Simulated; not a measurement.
# LaPd2, a composed functional: a self-consistent calculation at fixed positions

Program: an electronic-structure code (development build), plane waves with its own PAW datasets. The cell matches entry 1542010 of the Crystallography Open Database, at 1.012 times its volume per atom.

## Input

Lengths are in Å, energies in eV and positions fractional. Keys for the starting density, mixing and convergence are left out.

```yaml
crystal:
  lattice:
    - [-2.10267784, 2.10267784, 4.94892443]
    - [2.10267784, -2.10267784, 4.94892443]
    - [2.10267784, 2.10267784, -4.94892443]
  atoms:
    - { symbol: La, position: [0.0, 0.0, 0.0] }
    - { symbol: Pd, position: [0.75, 0.25, 0.5] }
    - { symbol: Pd, position: [0.25, 0.75, 0.5] }
kpoints:
  mp_grid: { grid: [5, 5, 6], shift: [0.0, 0.0, 0.5] }
magnetization:
  spin_polarized: false
scf:
  occupations: { method: methfessel_paxton, width: 0.0117 }
  lower_state_search: "off"
hamiltonian:
  pseudopotentials: { kind: paw }
  xc:
    exchange: { pbe: { weight: 1.0, kappa: 0.465, mu: 0.2033 } }
    correlation: pbe
basis:
  ecutwfc: 420
```

## Result

- Free energy: -20126.5895 eV per cell, -6708.8632 eV per atom (its zero depends on the PAW datasets)
- Energy extrapolated to zero smearing: -20126.5895 eV per cell
- Valence electrons: 47
- k-points at the start of the run: 45
- Spin: not polarised

Electrons near each atom are the smooth valence density's integral over a sphere (radii in Å: La 1.40, Pd 1.40). The spheres may overlap, only waves up to 11 Å⁻¹ are summed, and the values aren't ionic charges.

| Atom | Electrons |
|---|---|
| La 1 | 8.08 |
| Pd 2 | 17.08 |
| Pd 3 | 17.08 |

Long-wave Fourier components of the smooth valence density, as its integral over the cell times exp(-iG·r), in electrons:

| h k l | d, Å | Re | Im |
|---|---|---|---|
| 1 1 -1 | 4.949 | -23.5 | 0.00 |
| 0 1 0 | 3.870 | 5.63 | 0.00 |
| 0 1 -1 | 3.870 | 5.63 | 0.00 |
| 1 0 0 | 3.870 | 5.63 | 0.00 |
| 1 0 -1 | 3.870 | 5.63 | 0.00 |
| 0 0 1 | 2.974 | -19.0 | 0.00 |
| 1 -1 0 | 2.974 | -19.0 | 0.00 |
| 1 2 -2 | 2.596 | 3.01 | 0.00 |
| 1 2 -1 | 2.596 | 3.01 | 0.00 |
| 2 1 -2 | 2.596 | 3.01 | 0.00 |
| 2 1 -1 | 2.596 | 3.01 | 0.00 |
| 0 2 -1 | 2.549 | 23.0 | 0.00 |
| 1 1 0 | 2.549 | 23.0 | 0.00 |
| 1 1 -2 | 2.549 | 23.0 | 0.00 |

This state isn't known to be the ground state.
